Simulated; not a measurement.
# O6Ga2Sr2, a composed functional: a self-consistent calculation at fixed positions

Program: an electronic-structure code (development build), plane waves with its own PAW datasets. The cell is a known structure type with other elements put in, at an estimated volume. It was generated, and needn't be a real material.

## Input

Lengths are in Å, energies in eV and positions fractional. Keys for the starting density, mixing and convergence are left out.

```yaml
crystal:
  lattice:
    - [1.727446, 2.992021, 0.0]
    - [-1.727446, 2.992021, 0.0]
    - [0.0, 0.0, 12.565998]
  atoms:
    - { symbol: O, position: [0.3333, 0.3334, 0.0861] }
    - { symbol: O, position: [0.6666, 0.6667, 0.5861] }
    - { symbol: O, position: [0.3333, 0.3334, 0.4139] }
    - { symbol: O, position: [0.6667, 0.6667, 0.9139] }
    - { symbol: O, position: [0.0, 0.0, 0.25] }
    - { symbol: O, position: [0.0, 0.0, 0.75] }
    - { symbol: Ga, position: [0.3333, 0.3334, 0.25] }
    - { symbol: Ga, position: [0.6666, 0.6667, 0.75] }
    - { symbol: Sr, position: [0.0, 0.0, 0.0] }
    - { symbol: Sr, position: [0.0, 0.0, 0.5] }
kpoints:
  mp_grid: { grid: [4, 4, 1], shift: [0, 0, 0] }
magnetization:
  spin_polarized: false
scf:
  occupations: { method: fermi_dirac }
hamiltonian:
  pseudopotentials: { kind: paw }
  xc:
    exchange: pbe
    correlation: pbe
    exx: { coeff: 0.419, omega: 0.194 }
basis:
  ecutwfc: 420
```

## Result

The hybrid ran on the mesh above. Its free energy and density were then corrected to a 6×6×2 mesh, by adding the change that a PBE run showed between the two meshes.

- Free energy: -18065.5934 eV per cell, -1806.5593 eV per atom (its zero depends on the PAW datasets)
- Valence electrons: 82
- k-points at the start of the run: 10
- Spin: not polarised

Electrons near each atom are the smooth valence density's integral over a sphere (radii in Å: O 0.95, Ga 1.40, Sr 1.40). The spheres may overlap, only waves up to 11 Å⁻¹ are summed, and the values aren't ionic charges.

| Atom | Electrons |
|---|---|
| O 1 | 5.67 |
| O 2 | 5.67 |
| O 3 | 5.67 |
| O 4 | 5.67 |
| O 5 | 5.73 |
| O 6 | 5.73 |
| Ga 7 | 12.31 |
| Ga 8 | 12.31 |
| Sr 9 | 8.49 |
| Sr 10 | 8.49 |

Long-wave Fourier components of the smooth valence density, as its integral over the cell times exp(-iG·r), in electrons:

| h k l | d, Å | Re | Im |
|---|---|---|---|
| 0 0 2 | 6.283 | -7.48 | 0.00 |
| 0 0 4 | 3.142 | 27.0 | 0.00 |
| 0 1 0 | 2.992 | 0.53 | 0.01 |
| 1 0 0 | 2.992 | 0.60 | 0.00 |
| 1 1 0 | 2.992 | 0.61 | 0.00 |
| 0 1 1 | 2.911 | -23.4 | 0.01 |
| 0 1 -1 | 2.911 | 23.4 | -0.01 |
| 1 0 1 | 2.911 | -23.2 | 0.00 |
| 1 0 -1 | 2.911 | 23.4 | 0.01 |
| 1 1 1 | 2.911 | 23.2 | 0.00 |
| 1 1 -1 | 2.911 | -23.4 | 0.00 |
| 1 0 2 | 2.701 | 4.39 | 0.00 |
| 1 0 -2 | 2.701 | 4.20 | 0.00 |
| 0 1 2 | 2.701 | 4.26 | 0.00 |

This state isn't known to be the ground state.
